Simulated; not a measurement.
# Ir8Zr4S16, a composed functional: a self-consistent calculation at fixed positions

Program: an electronic-structure code (development build), plane waves with its own PAW datasets. The cell is a slab in vacuum. It was generated, and needn't be a real material.

## Input

Lengths are in Å, energies in eV and positions fractional. Keys for the starting density, mixing and convergence are left out.

```yaml
crystal:
  lattice:
    - [7.515789, 0.0, 0.0]
    - [3.633335, -6.562796, 0.0]
    - [0.0, 0.0, 23.493618]
  atoms:
    - { symbol: Ir, position: [0.663898, 0.669305, 0.030209] }
    - { symbol: Ir, position: [0.977072, 0.972133, 0.289726] }
    - { symbol: Ir, position: [0.670724, 0.145465, 0.025375] }
    - { symbol: Ir, position: [0.96836, 0.470354, 0.284621] }
    - { symbol: Ir, position: [0.789554, 0.845559, 0.16304] }
    - { symbol: Ir, position: [0.121805, 0.12399, 0.417407] }
    - { symbol: Ir, position: [0.168341, 0.643968, 0.033195] }
    - { symbol: Ir, position: [0.484701, 0.972157, 0.286257] }
    - { symbol: Zr, position: [0.154424, 0.178543, 0.127631] }
    - { symbol: Zr, position: [0.45662, 0.469118, 0.385273] }
    - { symbol: Zr, position: [0.482733, 0.484588, 0.193683] }
    - { symbol: Zr, position: [0.778483, 0.794249, 0.449785] }
    - { symbol: S, position: [0.646185, 0.637165, 0.22537] }
    - { symbol: S, position: [0.938772, 0.965552, 0.48056] }
    - { symbol: S, position: [0.009153, 0.482164, 0.095738] }
    - { symbol: S, position: [0.296583, 0.809902, 0.35001] }
    - { symbol: S, position: [0.475453, 0.501923, 0.088408] }
    - { symbol: S, position: [0.808714, 0.797073, 0.350939] }
    - { symbol: S, position: [0.49529, 0.973514, 0.096034] }
    - { symbol: S, position: [0.806849, 0.299711, 0.353286] }
    - { symbol: S, position: [0.625915, 0.137737, 0.221532] }
    - { symbol: S, position: [0.966119, 0.446839, 0.480736] }
    - { symbol: S, position: [0.976463, 0.006198, 0.09878] }
    - { symbol: S, position: [0.287701, 0.301236, 0.348564] }
    - { symbol: S, position: [0.131451, 0.644076, 0.225517] }
    - { symbol: S, position: [0.456325, 0.964292, 0.480241] }
    - { symbol: S, position: [0.152255, 0.1427, 0.223955] }
    - { symbol: S, position: [0.451059, 0.469002, 0.485805] }
kpoints:
  mp_grid: { grid: [3, 3, 1], shift: [0.0, 0.5, 0.0] }
magnetization:
  spin_polarized: false
scf:
  occupations: { method: cold, width: 0.0367 }
  lower_state_search: "off"
hamiltonian:
  pseudopotentials: { kind: paw }
  xc: { exchange: r2scan, correlation: pbe }
basis:
  ecutwfc: 500
```

## Result

- Free energy: -126839.2020 eV per cell, -4529.9715 eV per atom (its zero depends on the PAW datasets)
- Energy extrapolated to zero smearing: -126839.2026 eV per cell
- Valence electrons: 280
- k-points at the start of the run: 5
- Spin: not polarised

Electrons near each atom are the smooth valence density's integral over a sphere (radii in Å: Ir 1.40, Zr 1.40, S 1.32). The spheres may overlap, only waves up to 11 Å⁻¹ are summed, and the values aren't ionic charges.

| Atom | Electrons |
|---|---|
| Ir 1 | 15.47 |
| Ir 2 | 15.54 |
| Ir 3 | 15.41 |
| Ir 4 | 15.60 |
| Ir 5 | 15.64 |
| Ir 6 | 15.47 |
| Ir 7 | 15.54 |
| Ir 8 | 15.59 |
| Zr 9 | 10.62 |
| Zr 10 | 10.25 |
| Zr 11 | 10.37 |
| Zr 12 | 10.45 |
| S 13 | 5.60 |
| S 14 | 5.33 |
| S 15 | 5.58 |
| S 16 | 5.41 |
| S 17 | 5.35 |
| S 18 | 5.40 |
| S 19 | 5.39 |
| S 20 | 5.37 |
| S 21 | 5.52 |
| S 22 | 5.24 |
| S 23 | 5.30 |
| S 24 | 5.40 |
| S 25 | 5.38 |
| S 26 | 5.37 |
| S 27 | 5.46 |
| S 28 | 5.14 |

Long-wave Fourier components of the smooth valence density, as its integral over the cell times exp(-iG·r), in electrons:

| h k l | d, Å | Re | Im |
|---|---|---|---|
| 0 0 1 | 23.494 | 10.1 | -170 |
| 0 0 2 | 11.747 | 6.69 | 1.11 |
| 0 0 3 | 7.831 | 21.7 | -40.7 |
| 1 0 0 | 6.575 | 10.1 | 17.6 |
| 0 1 0 | 6.563 | 14.3 | 14.7 |
| 1 1 0 | 6.469 | -16.2 | 8.20 |
| 1 0 1 | 6.332 | -6.79 | 3.27 |
| 1 0 -1 | 6.332 | -19.3 | 26.2 |
| 0 1 1 | 6.321 | -6.53 | 0.14 |
| 0 1 -1 | 6.321 | -16.8 | 27.7 |
| 1 1 1 | 6.237 | 2.99 | 35.7 |
| 1 1 -1 | 6.237 | 3.45 | 6.94 |
| 0 0 4 | 5.873 | 31.6 | -22.4 |
| 1 0 2 | 5.738 | 1.81 | 14.1 |

This state isn't known to be the ground state.
